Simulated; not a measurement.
# Zr4O4Se4, a composed functional: a self-consistent calculation at fixed positions

Program: an electronic-structure code (development build), plane waves with its own PAW datasets. The cell is a known structure type with other elements put in, then strained and with its atoms displaced. It was generated, and needn't be a real material.

## Input

Lengths are in Å, energies in eV and positions fractional. Keys for the starting density, mixing and convergence are left out.

```yaml
crystal:
  lattice:
    - [5.856561, 0.024726, 0.040672]
    - [0.024726, 5.911141, 0.00369]
    - [0.040672, 0.00369, 5.886621]
  atoms:
    - { symbol: Zr, position: [0.294178, 0.277261, 0.307738] }
    - { symbol: Zr, position: [0.211315, 0.67008, 0.819293] }
    - { symbol: Zr, position: [0.811512, 0.182167, 0.652131] }
    - { symbol: Zr, position: [0.708023, 0.762438, 0.184109] }
    - { symbol: O, position: [0.894796, 0.94156, 0.930413] }
    - { symbol: O, position: [0.592607, 0.086536, 0.457355] }
    - { symbol: O, position: [0.395589, 0.632848, 0.095296] }
    - { symbol: O, position: [0.09377, 0.390081, 0.592297] }
    - { symbol: Se, position: [0.570116, 0.555457, 0.595687] }
    - { symbol: Se, position: [0.966633, 0.42722, 0.069835] }
    - { symbol: Se, position: [0.053844, 0.918982, 0.412027] }
    - { symbol: Se, position: [0.437193, 0.059658, 0.90415] }
kpoints:
  mp_grid: { grid: [3, 3, 3], shift: [0.0, 0.5, 0.0] }
magnetization:
  spin_polarized: false
scf:
  occupations: { method: fermi_dirac }
  lower_state_search: "off"
hamiltonian:
  pseudopotentials: { kind: paw }
  xc: { exchange: { rpw86: 0.2, pbe: 0.8 }, correlation: vwn5 }
basis:
  ecutwfc: 420
```

## Result

- Free energy: -41325.0415 eV per cell, -3443.7535 eV per atom (its zero depends on the PAW datasets)
- Energy extrapolated to zero smearing: -41325.0412 eV per cell
- Valence electrons: 136
- k-points at the start of the run: 14
- Spin: not polarised

Electrons near each atom are the smooth valence density's integral over a sphere (radii in Å: Zr 1.40, O 0.95, Se 1.40). The spheres may overlap, only waves up to 11 Å⁻¹ are summed, and the values aren't ionic charges.

| Atom | Electrons |
|---|---|
| Zr 1 | 9.97 |
| Zr 2 | 10.20 |
| Zr 3 | 10.62 |
| Zr 4 | 10.08 |
| O 5 | 5.68 |
| O 6 | 5.83 |
| O 7 | 5.79 |
| O 8 | 5.77 |
| Se 9 | 15.36 |
| Se 10 | 15.47 |
| Se 11 | 15.42 |
| Se 12 | 15.26 |

Long-wave Fourier components of the smooth valence density, as its integral over the cell times exp(-iG·r), in electrons:

| h k l | d, Å | Re | Im |
|---|---|---|---|
| 0 1 0 | 5.911 | 0.07 | -0.23 |
| 0 0 1 | 5.886 | -0.63 | 2.30 |
| 1 0 0 | 5.856 | 2.12 | -1.56 |
| 1 0 1 | 4.181 | -0.60 | -14.0 |
| 1 1 0 | 4.178 | -1.99 | 0.08 |
| 0 1 1 | 4.173 | 0.91 | 4.67 |
| 0 1 -1 | 4.168 | -5.46 | 5.64 |
| 1 -1 0 | 4.143 | 0.49 | 4.73 |
| 1 0 -1 | 4.123 | 2.21 | 5.31 |
| 1 1 1 | 3.424 | -25.9 | 11.7 |
| 1 -1 1 | 3.402 | -26.0 | -12.1 |
| 1 1 -1 | 3.390 | -24.3 | -15.7 |
| 1 -1 -1 | 3.374 | -20.6 | 21.0 |
| 0 2 0 | 2.955 | 16.6 | -4.02 |

This state isn't known to be the ground state.
